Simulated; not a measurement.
# Pd3Tl3Dy3, a composed functional: a self-consistent calculation at fixed positions

Program: an electronic-structure code (development build), plane waves with its own PAW datasets. The cell matches entry 1524359 of the Crystallography Open Database, at 1.041 times its volume per atom.

## Input

Lengths are in Å, energies in eV and positions fractional. Keys for the starting density, mixing and convergence are left out.

```yaml
crystal:
  lattice:
    - [7.824819, 0.0, 0.0]
    - [-3.912409, 6.776496, 0.0]
    - [0.0, 0.0, 3.780644]
  atoms:
    - { symbol: Pd, position: [0.0, 0.0, 0.5] }
    - { symbol: Pd, position: [0.3333, 0.6667, 0.0] }
    - { symbol: Pd, position: [0.6667, 0.3333, 0.0] }
    - { symbol: Tl, position: [0.245, 0.0, 0.0] }
    - { symbol: Tl, position: [0.755, 0.755, 0.0] }
    - { symbol: Tl, position: [0.0, 0.245, 0.0] }
    - { symbol: Dy, position: [0.585, 0.0, 0.5] }
    - { symbol: Dy, position: [0.415, 0.415, 0.5] }
    - { symbol: Dy, position: [0.0, 0.585, 0.5] }
kpoints:
  mp_grid: { grid: [3, 3, 5], shift: [0.0, 0.0, 0.5] }
magnetization:
  spin_polarized: false
scf:
  occupations: { method: fermi_dirac }
hamiltonian:
  pseudopotentials: { kind: paw }
  xc: { exchange: r2scan, correlation: pbe }
basis:
  ecutwfc: 500
```

## Result

- Free energy: -87167.8330 eV per cell, -9685.3148 eV per atom (its zero depends on the PAW datasets)
- Energy extrapolated to zero smearing: -87167.3623 eV per cell
- Valence electrons: 153
- k-points at the start of the run: 23 (the crystal's symmetry wasn't imposed)
- Spin: not polarised

Electrons near each atom are the smooth valence density's integral over a sphere (radii in Å: Pd 1.40, Tl 1.40, Dy 1.40). The spheres may overlap, only waves up to 11 Å⁻¹ are summed, and the values aren't ionic charges.

| Atom | Electrons |
|---|---|
| Pd 1 | 17.56 |
| Pd 2 | 17.35 |
| Pd 3 | 17.35 |
| Tl 4 | 11.46 |
| Tl 5 | 11.46 |
| Tl 6 | 11.46 |
| Dy 7 | 17.78 |
| Dy 8 | 17.78 |
| Dy 9 | 17.78 |

Long-wave Fourier components of the smooth valence density, as its integral over the cell times exp(-iG·r), in electrons:

| h k l | d, Å | Re | Im |
|---|---|---|---|
| 0 1 0 | 6.777 | -0.87 | 0.00 |
| 1 0 0 | 6.777 | -0.87 | 0.00 |
| 1 -1 0 | 6.777 | -0.89 | 0.00 |
| 1 1 0 | 3.912 | 15.1 | 10.9 |
| 1 -2 0 | 3.912 | 15.1 | 10.9 |
| 2 -1 0 | 3.912 | 15.1 | -10.9 |
| 0 0 1 | 3.781 | -4.10 | 0.00 |
| 0 2 0 | 3.388 | 19.0 | 0.00 |
| 2 0 0 | 3.388 | 19.0 | 0.00 |
| 2 -2 0 | 3.388 | 19.0 | 0.00 |
| 0 1 1 | 3.302 | -7.39 | 0.00 |
| 0 1 -1 | 3.302 | -7.39 | 0.00 |
| 1 0 1 | 3.302 | -7.38 | 0.00 |
| 1 0 -1 | 3.302 | -7.38 | 0.00 |

This state isn't known to be the ground state.
